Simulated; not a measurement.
# Tl2Sb2Ca, r2SCAN: a self-consistent calculation at fixed positions

Program: an electronic-structure code (development build), plane waves with its own PAW datasets. The cell is a known structure type with other elements put in, at an estimated volume. It was generated, and needn't be a real material.

## Input

Lengths are in Å, energies in eV and positions fractional. Keys for the starting density, mixing and convergence are left out.

```yaml
crystal:
  lattice:
    - [2.385734, 4.13221, 0.0]
    - [-2.385734, 4.13221, 0.0]
    - [0.0, 0.0, 7.797126]
  atoms:
    - { symbol: Tl, position: [0.3333, 0.3334, 0.6297] }
    - { symbol: Tl, position: [0.6667, 0.6666, 0.3703] }
    - { symbol: Sb, position: [0.3333, 0.3334, 0.2387] }
    - { symbol: Sb, position: [0.6667, 0.6666, 0.7613] }
    - { symbol: Ca, position: [0.0, 0.0, 0.0] }
kpoints:
  mp_grid: { grid: [4, 4, 3], shift: [0.0, 0.0, 0.0] }
magnetization:
  spin_polarized: false
scf:
  occupations: { method: fermi_dirac }
  lower_state_search: "off"
hamiltonian:
  pseudopotentials: { kind: paw }
  xc: r2scan
basis:
  ecutwfc: 500
```

## Result

- Free energy: -37738.5146 eV per cell, -7547.7029 eV per atom (its zero depends on the PAW datasets)
- Energy extrapolated to zero smearing: -37738.4873 eV per cell
- Valence electrons: 66
- k-points at the start of the run: 17
- Spin: not polarised

Electrons near each atom are the smooth valence density's integral over a sphere (radii in Å: Tl 1.40, Sb 1.40, Ca 1.40). The spheres may overlap, only waves up to 11 Å⁻¹ are summed, and the values aren't ionic charges.

| Atom | Electrons |
|---|---|
| Tl 1 | 11.36 |
| Tl 2 | 11.36 |
| Sb 3 | 13.18 |
| Sb 4 | 13.18 |
| Ca 5 | 8.32 |

Long-wave Fourier components of the smooth valence density, as its integral over the cell times exp(-iG·r), in electrons:

| h k l | d, Å | Re | Im |
|---|---|---|---|
| 0 0 1 | 7.797 | -5.22 | 0.00 |
| 0 1 0 | 4.132 | -13.3 | 0.00 |
| 1 1 0 | 4.132 | -13.3 | 0.00 |
| 1 0 0 | 4.132 | -13.3 | 0.00 |
| 0 0 2 | 3.899 | -15.6 | 0.00 |
| 0 1 1 | 3.651 | 4.01 | 0.00 |
| 0 1 -1 | 3.651 | 18.7 | 0.00 |
| 1 1 1 | 3.651 | 18.7 | 0.00 |
| 1 1 -1 | 3.651 | 4.01 | 0.00 |
| 1 0 1 | 3.651 | 4.01 | 0.00 |
| 1 0 -1 | 3.651 | 18.7 | 0.00 |
| 0 1 2 | 2.836 | 0.68 | 0.00 |
| 0 1 -2 | 2.836 | 27.4 | 0.00 |
| 1 0 2 | 2.836 | 0.66 | 0.00 |

This state isn't known to be the ground state.
